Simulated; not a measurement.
# Ag2Na2S2, r2SCAN: a self-consistent calculation at fixed positions

Program: an electronic-structure code (development build), plane waves with its own PAW datasets. The cell is a known structure type with other elements put in, then strained and with its atoms displaced. It was generated, and needn't be a real material.

## Input

Lengths are in Å, energies in eV and positions fractional. Keys for the starting density, mixing and convergence are left out.

```yaml
crystal:
  lattice:
    - [4.201408, -0.010454, 0.050901]
    - [-0.010454, 4.186098, 0.001975]
    - [0.082626, 0.003206, 6.9623]
  atoms:
    - { symbol: Ag, position: [0.772514, 0.235805, 0.507204] }
    - { symbol: Ag, position: [0.243096, 0.750249, 0.497176] }
    - { symbol: Na, position: [0.254473, 0.287603, 0.162715] }
    - { symbol: Na, position: [0.781835, 0.735216, 0.832356] }
    - { symbol: S, position: [0.250436, 0.254027, 0.725218] }
    - { symbol: S, position: [0.740327, 0.735584, 0.293668] }
kpoints:
  mp_grid: { grid: [4, 4, 3], shift: [0.5, 0.0, 0.5] }
magnetization:
  spin_polarized: false
scf:
  occupations: { method: fermi_dirac }
  lower_state_search: "off"
hamiltonian:
  pseudopotentials: { kind: paw }
  xc: r2scan
basis:
  ecutwfc: 500
```

## Result

- Free energy: -20000.6560 eV per cell, -3333.4427 eV per atom (its zero depends on the PAW datasets)
- Energy extrapolated to zero smearing: -20000.6558 eV per cell
- Valence electrons: 68
- k-points at the start of the run: 24
- Spin: not polarised

Electrons near each atom are the smooth valence density's integral over a sphere (radii in Å: Ag 1.40, Na 1.40, S 1.32). The spheres may overlap, only waves up to 11 Å⁻¹ are summed, and the values aren't ionic charges.

| Atom | Electrons |
|---|---|
| Ag 1 | 18.18 |
| Ag 2 | 18.19 |
| Na 3 | 8.22 |
| Na 4 | 8.23 |
| S 5 | 5.36 |
| S 6 | 5.39 |

Long-wave Fourier components of the smooth valence density, as the integral over the cell of the density times exp(-iG·r), in electrons:

| h k l | d, Å | Re | Im |
|---|---|---|---|
| 0 0 1 | 6.961 | -28.7 | 0.75 |
| 1 0 0 | 4.200 | 3.85 | -0.30 |
| 0 1 0 | 4.186 | -1.53 | 0.21 |
| 1 0 1 | 3.635 | -8.13 | 1.16 |
| 0 1 1 | 3.589 | -6.74 | 0.56 |
| 0 1 -1 | 3.586 | 2.00 | -1.70 |
| 1 0 -1 | 3.559 | 4.29 | -2.19 |
| 0 0 2 | 3.480 | 14.8 | -0.24 |
| 1 -1 0 | 2.973 | -6.79 | 1.76 |
| 1 1 0 | 2.958 | 6.97 | 1.99 |
| 1 -1 1 | 2.750 | 31.3 | -2.67 |
| 1 1 1 | 2.740 | -28.6 | 1.40 |
| 1 -1 -1 | 2.718 | 26.1 | -2.09 |
| 1 0 2 | 2.712 | -9.51 | 0.84 |

This state isn't known to be the ground state.
